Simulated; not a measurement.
# Ag2, r2SCAN: a self-consistent calculation at fixed positions

Program: an electronic-structure code (development build), plane waves with its own PAW datasets. The cell is a known structure type with other elements put in, at an estimated volume. It was generated, and needn't be a real material.

## Input

Lengths are in Å, energies in eV and positions fractional. Keys for the starting density, mixing and convergence are left out.

```yaml
crystal:
  lattice:
    - [4.61444918, 0.72432583, 1.99410398]
    - [-1.60422419, 0.96360284, 2.0407257]
    - [0.05405409, -1.69176996, 1.97718705]
  atoms:
    - { symbol: Ag, position: [0.960902, 0.912741, 0.071295] }
    - { symbol: Ag, position: [0.523291, 0.519445, 0.992996] }
kpoints:
  mp_grid: { grid: [4, 7, 8], shift: [0.0, 0.5, 0.5] }
magnetization:
  spin_polarized: false
scf:
  occupations: { method: fermi_dirac }
  lower_state_search: "off"
hamiltonian:
  pseudopotentials: { kind: paw }
  xc: r2scan
basis:
  ecutwfc: 500
```

## Result

- Free energy: -15206.9031 eV per cell, -7603.4515 eV per atom (its zero depends on the PAW datasets)
- Energy extrapolated to zero smearing: -15206.8931 eV per cell
- Valence electrons: 38
- k-points at the start of the run: 112
- Spin: not polarised

Electrons near each atom are the smooth valence density's integral over a sphere (radii in Å: Ag 1.40). The spheres may overlap, only waves up to 11 Å⁻¹ are summed, and the values aren't ionic charges.

| Atom | Electrons |
|---|---|
| Ag 1 | 18.38 |
| Ag 2 | 18.38 |

Long-wave Fourier components of the smooth valence density, as its integral over the cell times exp(-iG·r), in electrons:

| h k l | d, Å | Re | Im |
|---|---|---|---|
| 1 0 0 | 4.749 | -0.31 | 6.21 |
| 1 -1 0 | 2.538 | 21.5 | -3.54 |
| 0 1 0 | 2.516 | -1.52 | 7.03 |
| 1 0 1 | 2.418 | -0.16 | -1.01 |
| 2 0 0 | 2.375 | 18.9 | 1.88 |
| 0 0 1 | 2.346 | 19.3 | -3.94 |
| 0 1 1 | 2.177 | -0.02 | 1.67 |
| 2 -1 0 | 2.036 | 0.12 | 1.01 |
| 1 1 1 | 2.010 | 16.1 | 0.98 |
| 2 0 1 | 2.003 | 16.5 | -1.70 |
| 1 1 0 | 2.002 | 14.0 | 3.75 |
| 1 -1 -1 | 1.950 | 16.1 | 0.62 |
| 1 0 -1 | 1.887 | -1.65 | 6.40 |
| 2 1 1 | 1.638 | -0.62 | 5.59 |

This state isn't known to be the ground state.
